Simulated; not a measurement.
# Mg11F24, r2SCAN: a self-consistent calculation at fixed positions

Program: an electronic-structure code (development build), plane waves with its own PAW datasets. The cell is a crystal's, with a point defect. It was generated, and needn't be a real material.

## Input

Lengths are in Å, energies in eV and positions fractional. Keys for the starting density, mixing and convergence are left out.

```yaml
crystal:
  lattice:
    - [4.59618406, 4.59618406, 0.0]
    - [-4.59618406, 4.59618406, 0.0]
    - [0.0, 0.0, 9.10044444]
  atoms:
    - { symbol: Mg, position: [0.0, 0.0, 0.333333333] }
    - { symbol: Mg, position: [0.0, 0.0, 0.666666667] }
    - { symbol: Mg, position: [0.5, 0.5, 0.0] }
    - { symbol: Mg, position: [0.5, 0.5, 0.333333333] }
    - { symbol: Mg, position: [0.5, 0.5, 0.666666667] }
    - { symbol: Mg, position: [0.5, 0.0, 0.166666667] }
    - { symbol: Mg, position: [0.5, 0.0, 0.5] }
    - { symbol: Mg, position: [0.5, 0.0, 0.833333333] }
    - { symbol: Mg, position: [0.0, 0.5, 0.166666667] }
    - { symbol: Mg, position: [0.0, 0.5, 0.5] }
    - { symbol: Mg, position: [0.0, 0.5, 0.833333333] }
    - { symbol: F, position: [0.309643285, 0.0, 0.0], spin: 0.1667 }
    - { symbol: F, position: [0.304, 0.0, 0.333333333] }
    - { symbol: F, position: [0.304, 0.0, 0.666666667] }
    - { symbol: F, position: [0.804, 0.5, 0.0] }
    - { symbol: F, position: [0.804, 0.5, 0.333333333] }
    - { symbol: F, position: [0.804, 0.5, 0.666666667] }
    - { symbol: F, position: [0.690356715, 0.0, 0.0], spin: 0.1667 }
    - { symbol: F, position: [0.696, 0.0, 0.333333333] }
    - { symbol: F, position: [0.696, 0.0, 0.666666667] }
    - { symbol: F, position: [0.196, 0.5, 0.0] }
    - { symbol: F, position: [0.196, 0.5, 0.333333333] }
    - { symbol: F, position: [0.196, 0.5, 0.666666667] }
    - { symbol: F, position: [0.5, 0.696, 0.166666667] }
    - { symbol: F, position: [0.5, 0.696, 0.5] }
    - { symbol: F, position: [0.5, 0.696, 0.833333333] }
    - { symbol: F, position: [0.0, 0.199629607, 0.169753068], spin: 0.1667 }
    - { symbol: F, position: [0.0, 0.196, 0.5] }
    - { symbol: F, position: [0.0, 0.199629607, 0.830246932], spin: 0.1667 }
    - { symbol: F, position: [0.5, 0.304, 0.166666667] }
    - { symbol: F, position: [0.5, 0.304, 0.5] }
    - { symbol: F, position: [0.5, 0.304, 0.833333333] }
    - { symbol: F, position: [0.0, 0.800370393, 0.169753068], spin: 0.1667 }
    - { symbol: F, position: [0.0, 0.804, 0.5] }
    - { symbol: F, position: [0.0, 0.800370393, 0.830246932], spin: 0.1667 }
kpoints:
  mp_grid: { grid: [3, 3, 2], shift: [0.5, 0.5, 0.0] }
magnetization:
  spin_polarized: true
scf:
  occupations: { method: fermi_dirac }
hamiltonian:
  pseudopotentials: { kind: paw }
  xc: r2scan
basis:
  ecutwfc: 500
total_charge: -1
```

## Result

- Free energy: -40676.9644 eV per cell, -1162.1990 eV per atom (its zero depends on the PAW datasets)
- Energy extrapolated to zero smearing: -40676.8578 eV per cell
- Valence electrons: 279
- k-points at the start of the run: 8
- Spin: collinear

Electrons near each atom are the smooth valence density's integral over a sphere (radii in Å: Mg 1.40, F 0.96). The spheres may overlap, only waves up to 11 Å⁻¹ are summed, and the values aren't ionic charges. The spin moments are the program's own, from other spheres that don't overlap.

| Atom | Electrons | Spin moment, μB |
|---|---|---|
| Mg 1 | 9.97 | 0.00 |
| Mg 2 | 9.97 | 0.00 |
| Mg 3 | 9.96 | 0.00 |
| Mg 4 | 9.96 | 0.00 |
| Mg 5 | 9.96 | 0.00 |
| Mg 6 | 10.02 | 0.00 |
| Mg 7 | 9.98 | 0.00 |
| Mg 8 | 10.02 | 0.00 |
| Mg 9 | 10.03 | 0.00 |
| Mg 10 | 9.96 | 0.00 |
| Mg 11 | 10.03 | 0.00 |
| F 12 | 6.68 | 0.22 |
| F 13 | 6.82 | 0.00 |
| F 14 | 6.82 | 0.00 |
| F 15 | 6.82 | 0.01 |
| F 16 | 6.82 | 0.00 |
| F 17 | 6.82 | 0.00 |
| F 18 | 6.68 | 0.22 |
| F 19 | 6.82 | 0.00 |
| F 20 | 6.82 | 0.00 |
| F 21 | 6.82 | 0.01 |
| F 22 | 6.82 | 0.00 |
| F 23 | 6.82 | 0.00 |
| F 24 | 6.82 | 0.00 |
| F 25 | 6.82 | 0.00 |
| F 26 | 6.82 | 0.00 |
| F 27 | 6.73 | 0.11 |
| F 28 | 6.82 | 0.00 |
| F 29 | 6.73 | 0.11 |
| F 30 | 6.82 | 0.00 |
| F 31 | 6.82 | 0.00 |
| F 32 | 6.82 | 0.00 |
| F 33 | 6.73 | 0.11 |
| F 34 | 6.82 | 0.00 |
| F 35 | 6.73 | 0.11 |

Long-wave Fourier components of the smooth valence density, as its integral over the cell times exp(-iG·r), in electrons:

| h k l | d, Å | Re | Im |
|---|---|---|---|
| 0 0 1 | 9.100 | -9.58 | 0.00 |
| 0 1 0 | 6.500 | -9.36 | 0.00 |
| 1 0 0 | 6.500 | -9.05 | 0.00 |
| 0 1 1 | 5.289 | -8.88 | 0.00 |
| 0 1 -1 | 5.289 | -8.88 | 0.00 |
| 1 0 1 | 5.289 | -9.23 | 0.00 |
| 1 0 -1 | 5.289 | -9.23 | 0.00 |
| 1 1 0 | 4.596 | -9.10 | 0.00 |
| 1 -1 0 | 4.596 | -9.10 | 0.00 |
| 0 0 2 | 4.550 | -9.03 | 0.00 |
| 1 1 1 | 4.103 | -8.67 | 0.00 |
| 1 1 -1 | 4.103 | -8.67 | 0.00 |
| 1 -1 1 | 4.103 | -8.67 | 0.00 |
| 1 -1 -1 | 4.103 | -8.67 | 0.00 |

This state isn't known to be the ground state.
